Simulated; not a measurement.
# Zn2Fe3Sb2, r2SCAN: a self-consistent calculation at fixed positions

Program: an electronic-structure code (development build), plane waves with its own PAW datasets. The cell is a crystal's, with a point defect. It was generated, and needn't be a real material.

## Input

Lengths are in Å, energies in eV and positions fractional. Keys for the starting density, mixing and convergence are left out.

```yaml
crystal:
  lattice:
    - [-2.814402, 5.932083, 2.852651]
    - [2.972069, 0.025095, 2.960127]
    - [2.914176, 2.974435, 0.082988]
  atoms:
    - { symbol: Zn, position: [0.354569, 0.162771, 0.724468] }
    - { symbol: Zn, position: [0.881978, 0.606494, 0.743542] }
    - { symbol: Fe, position: [0.100178, 0.409616, 0.258509] }
    - { symbol: Fe, position: [0.636844, 0.883953, 0.299377] }
    - { symbol: Sb, position: [0.012478, 0.97427, 0.023519] }
    - { symbol: Sb, position: [0.506979, 0.499825, 0.980349] }
    - { symbol: Fe, position: [0.755462, 0.173052, 0.579687] }
kpoints:
  mp_grid: { grid: [3, 5, 5], shift: [0.0, 0.0, 0.5] }
magnetization:
  spin_polarized: false
scf:
  occupations: { method: gaussian, width: 0.1218 }
  lower_state_search: "off"
hamiltonian:
  pseudopotentials: { kind: paw }
  xc: r2scan
basis:
  ecutwfc: 500
```

## Result

- Free energy: -33100.0643 eV per cell, -4728.5806 eV per atom (its zero depends on the PAW datasets)
- Energy extrapolated to zero smearing: -33100.0292 eV per cell
- Valence electrons: 102
- k-points at the start of the run: 38
- Spin: not polarised

Electrons near each atom are the smooth valence density's integral over a sphere (radii in Å: Zn 1.40, Fe 1.40, Sb 1.40). The spheres may overlap, only waves up to 11 Å⁻¹ are summed, and the values aren't ionic charges.

| Atom | Electrons |
|---|---|
| Zn 1 | 11.71 |
| Zn 2 | 11.95 |
| Fe 3 | 16.22 |
| Fe 4 | 16.27 |
| Sb 5 | 13.81 |
| Sb 6 | 13.63 |
| Fe 7 | 16.11 |

Long-wave Fourier components of the smooth valence density, as its integral over the cell times exp(-iG·r), in electrons:

| h k l | d, Å | Re | Im |
|---|---|---|---|
| 1 0 0 | 6.639 | 4.20 | 15.6 |
| 0 1 1 | 3.560 | 0.79 | 9.42 |
| 1 0 1 | 3.540 | -1.37 | -16.5 |
| 0 1 0 | 3.528 | 2.04 | -9.93 |
| 1 1 1 | 3.443 | 15.6 | 6.30 |
| 1 -1 0 | 3.405 | 6.04 | 9.86 |
| 2 0 0 | 3.320 | 7.36 | -7.68 |
| 0 0 1 | 3.313 | 2.15 | -0.49 |
| 2 0 1 | 2.964 | -10.5 | -9.41 |
| 1 -1 -1 | 2.901 | -8.88 | -10.5 |
| 1 1 0 | 2.889 | -11.6 | 7.78 |
| 2 1 1 | 2.720 | -4.68 | -7.83 |
| 2 -1 0 | 2.696 | -15.0 | -11.7 |
| 1 0 -1 | 2.601 | 4.80 | -7.93 |

This state isn't known to be the ground state.
